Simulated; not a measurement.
# AuNaB4O8, a composed functional: a self-consistent calculation at fixed positions

Program: an electronic-structure code (development build), plane waves with its own PAW datasets. The cell is a known structure type with other elements put in, at an estimated volume. It was generated, and needn't be a real material.

## Input

Lengths are in Å, energies in eV and positions fractional. Keys for the starting density, mixing and convergence are left out.

```yaml
crystal:
  lattice:
    - [0.0, 4.761468, 0.0]
    - [4.761468, 0.0, 0.0]
    - [2.380734, 2.380734, -6.170011]
  atoms:
    - { symbol: Au, position: [0.0, 0.0, 0.0] }
    - { symbol: Na, position: [0.5, 0.5, 0.0] }
    - { symbol: B, position: [0.6178, 0.1178, 0.7644] }
    - { symbol: B, position: [0.1178, 0.6178, 0.7644] }
    - { symbol: B, position: [0.3822, 0.8822, 0.2356] }
    - { symbol: B, position: [0.8822, 0.3822, 0.2356] }
    - { symbol: O, position: [0.35, 0.35, 0.3] }
    - { symbol: O, position: [0.65, 0.65, 0.7] }
    - { symbol: O, position: [0.257, 0.257, 0.486] }
    - { symbol: O, position: [0.743, 0.743, 0.514] }
    - { symbol: O, position: [0.235, 0.235, 0.0] }
    - { symbol: O, position: [0.235, 0.765, 0.0] }
    - { symbol: O, position: [0.765, 0.765, 0.0] }
    - { symbol: O, position: [0.765, 0.235, 0.0] }
kpoints:
  mp_grid: { grid: [4, 4, 3], shift: [0.0, 0.0, 0.0] }
magnetization:
  spin_polarized: false
scf:
  occupations: { method: tetrahedron }
  lower_state_search: "off"
hamiltonian:
  pseudopotentials: { kind: paw }
  xc: { exchange: r2scan, correlation: pbesol }
basis:
  ecutwfc: 500
```

## Result

- Free energy: -19802.3294 eV per cell, -1414.4521 eV per atom (its zero depends on the PAW datasets)
- Valence electrons: 88
- k-points at the start of the run: 17
- Spin: not polarised

Electrons near each atom are the smooth valence density's integral over a sphere (radii in Å: Au 1.40, Na 1.40, B 1.15, O 0.95). The spheres may overlap, only waves up to 11 Å⁻¹ are summed, and the values aren't ionic charges.

| Atom | Electrons |
|---|---|
| Au 1 | 22.79 |
| Na 2 | 11.83 |
| B 3 | 1.97 |
| B 4 | 1.97 |
| B 5 | 1.97 |
| B 6 | 1.97 |
| O 7 | 6.27 |
| O 8 | 6.27 |
| O 9 | 6.22 |
| O 10 | 6.22 |
| O 11 | 6.24 |
| O 12 | 6.24 |
| O 13 | 6.24 |
| O 14 | 6.24 |

Long-wave Fourier components of the smooth valence density, as its integral over the cell times exp(-iG·r), in electrons:

| h k l | d, Å | Re | Im |
|---|---|---|---|
| 0 0 1 | 6.170 | 33.5 | 0.00 |
| 0 1 0 | 4.442 | 2.52 | 0.00 |
| 0 1 1 | 4.442 | 2.52 | 0.00 |
| 1 0 0 | 4.442 | 2.52 | 0.00 |
| 1 0 1 | 4.442 | 2.52 | 0.00 |
| 1 1 1 | 3.367 | 32.6 | 0.00 |
| 1 -1 0 | 3.367 | 32.6 | 0.00 |
| 0 1 2 | 3.113 | 15.9 | 0.00 |
| 0 1 -1 | 3.113 | 15.9 | 0.00 |
| 1 0 2 | 3.113 | 15.9 | 0.00 |
| 1 0 -1 | 3.113 | 15.9 | 0.00 |
| 0 0 2 | 3.085 | 33.7 | 0.00 |
| 1 1 0 | 2.955 | 7.06 | 0.00 |
| 1 1 2 | 2.955 | 7.05 | 0.00 |

This state isn't known to be the ground state.
